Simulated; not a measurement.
# Fe4B4Ho2, r2SCAN: a self-consistent calculation at fixed positions

Program: an electronic-structure code (development build), plane waves with its own PAW datasets. The cell is a known structure type with other elements put in, at an estimated volume. It was generated, and needn't be a real material.

## Input

Lengths are in Å, energies in eV and positions fractional. Keys for the starting density, mixing and convergence are left out.

```yaml
crystal:
  lattice:
    - [4.28941761, 2.65137064, 0.0]
    - [4.28941761, -2.65137064, 0.0]
    - [-0.05415915, -2.65137064, -5.6346858]
  atoms:
    - { symbol: Fe, position: [0.522, 0.5345, 0.8001] }
    - { symbol: Fe, position: [0.1654, 0.2781, 0.6999] }
    - { symbol: Fe, position: [0.478, 0.4655, 0.1999] }
    - { symbol: Fe, position: [0.8346, 0.7219, 0.3001] }
    - { symbol: B, position: [0.475, 0.845, 0.978] }
    - { symbol: B, position: [0.677, 0.503, 0.522] }
    - { symbol: B, position: [0.525, 0.155, 0.022] }
    - { symbol: B, position: [0.323, 0.497, 0.478] }
    - { symbol: Ho, position: [0.8697, 0.8803, 0.75] }
    - { symbol: Ho, position: [0.1303, 0.1197, 0.25] }
kpoints:
  mp_grid: { grid: [4, 4, 3], shift: [0.0, 0.0, 0.0] }
magnetization:
  spin_polarized: true
scf:
  occupations: { method: fermi_dirac }
hamiltonian:
  pseudopotentials: { kind: paw }
  xc: r2scan
basis:
  ecutwfc: 500
```

## Result

- Free energy: -41236.4510 eV per cell, -4123.6451 eV per atom (its zero depends on the PAW datasets)
- Energy extrapolated to zero smearing: -41236.3684 eV per cell
- Valence electrons: 118
- k-points at the start of the run: 26 (the crystal's symmetry wasn't imposed)
- Spin: collinear
- Total spin moment of the cell: about 0.0 μB

Electrons near each atom are the smooth valence density's integral over a sphere (radii in Å: Fe 1.40, B 1.15, Ho 1.40). The spheres may overlap, only waves up to 11 Å⁻¹ are summed, and the values aren't ionic charges. The spin moments are the program's own, from other spheres that don't overlap.

| Atom | Electrons | Spin moment, μB |
|---|---|---|
| Fe 1 | 16.15 | 2.22 |
| Fe 2 | 16.15 | 2.22 |
| Fe 3 | 16.15 | -2.22 |
| Fe 4 | 16.15 | -2.22 |
| B 5 | 3.17 | 0.00 |
| B 6 | 3.17 | 0.00 |
| B 7 | 3.17 | 0.00 |
| B 8 | 3.17 | 0.00 |
| Ho 9 | 18.83 | 3.92 |
| Ho 10 | 18.83 | -3.91 |

Long-wave Fourier components of the smooth valence density, as its integral over the cell times exp(-iG·r), in electrons:

| h k l | d, Å | Re | Im |
|---|---|---|---|
| 0 1 0 | 4.195 | -8.82 | 0.00 |
| 1 0 -1 | 4.195 | -8.82 | 0.00 |
| 1 0 0 | 4.180 | 3.36 | 0.00 |
| 0 1 1 | 4.180 | -3.36 | 0.00 |
| 1 1 -1 | 3.429 | 23.5 | 0.00 |
| 1 1 1 | 3.397 | -0.63 | 0.00 |
| 0 1 -1 | 2.894 | 0.39 | 0.00 |
| 1 0 -2 | 2.894 | -0.39 | 0.00 |
| 0 1 2 | 2.879 | -15.7 | 0.00 |
| 1 0 1 | 2.879 | -15.7 | 0.00 |
| 0 0 2 | 2.817 | -56.4 | 0.00 |
| 1 -1 -1 | 2.651 | 15.2 | 0.00 |
| 1 2 0 | 2.461 | -35.7 | 0.00 |
| 2 1 -1 | 2.461 | 35.7 | 0.00 |

This state isn't known to be the ground state. An open f shell has many self-consistent states, and a run often ends in a higher one.
